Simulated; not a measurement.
# Ge6V2, HSE06: a self-consistent calculation at fixed positions

Program: an electronic-structure code (development build), plane waves with its own PAW datasets. The cell is strained, with displaced atoms. It was generated, and needn't be a real material.

## Input

Lengths are in Å, energies in eV and positions fractional. Keys for the starting density, mixing and convergence are left out.

```yaml
crystal:
  lattice:
    - [4.826264, -0.044779, 0.057011]
    - [-0.044779, 4.673008, 0.049376]
    - [0.057011, 0.049376, 4.717781]
  atoms:
    - { symbol: Ge, position: [0.260892, 0.019075, 0.497713] }
    - { symbol: Ge, position: [0.487085, 0.745541, 0.010006] }
    - { symbol: Ge, position: [0.754662, 0.999516, 0.507352] }
    - { symbol: Ge, position: [0.497087, 0.21549, 0.989382] }
    - { symbol: Ge, position: [0.002904, 0.506715, 0.727836] }
    - { symbol: Ge, position: [0.985587, 0.503672, 0.261212] }
    - { symbol: V, position: [0.993865, 0.015589, 0.992814] }
    - { symbol: V, position: [0.48693, 0.502375, 0.509979] }
kpoints:
  mp_grid: { grid: [2, 2, 2], shift: [0, 0, 0] }
magnetization:
  spin_polarized: false
scf:
  occupations: { method: fermi_dirac }
hamiltonian:
  pseudopotentials: { kind: paw }
  xc: hse06
basis:
  ecutwfc: 420
```

## Result

The hybrid ran on the mesh above. Its free energy and density were then corrected to a 4×4×4 mesh, by adding the change that a PBE run showed between the two meshes.

- Free energy: -31592.6298 eV per cell, -3949.0787 eV per atom (its zero depends on the PAW datasets)
- Valence electrons: 110
- k-points at the start of the run: 8
- Spin: not polarised

Electrons near each atom are the smooth valence density's integral over a sphere (radii in Å: Ge 1.40, V 1.40). The spheres may overlap, only waves up to 11 Å⁻¹ are summed, and the values aren't ionic charges.

| Atom | Electrons |
|---|---|
| Ge 1 | 13.41 |
| Ge 2 | 13.45 |
| Ge 3 | 13.38 |
| Ge 4 | 13.54 |
| Ge 5 | 13.49 |
| Ge 6 | 13.43 |
| V 7 | 12.68 |
| V 8 | 12.70 |

Long-wave Fourier components of the smooth valence density, as its integral over the cell times exp(-iG·r), in electrons:

| h k l | d, Å | Re | Im |
|---|---|---|---|
| 1 0 0 | 4.824 | -0.45 | -0.77 |
| 0 0 1 | 4.716 | -2.47 | 1.50 |
| 0 1 0 | 4.672 | 2.06 | -1.21 |
| 1 0 1 | 3.414 | -3.69 | -0.16 |
| 1 -1 0 | 3.389 | -4.23 | 0.95 |
| 0 1 1 | 3.355 | 2.79 | 0.73 |
| 1 0 -1 | 3.332 | -4.62 | 0.25 |
| 1 1 0 | 3.324 | -5.35 | -0.05 |
| 0 1 -1 | 3.284 | 0.52 | -0.09 |
| 1 1 1 | 2.759 | -0.62 | -0.66 |
| 1 -1 1 | 2.754 | -1.47 | 1.37 |
| 1 -1 -1 | 2.750 | -0.87 | -0.19 |
| 1 1 -1 | 2.677 | 5.11 | -2.11 |
| 2 0 0 | 2.412 | 30.4 | 6.22 |

This state isn't known to be the ground state.
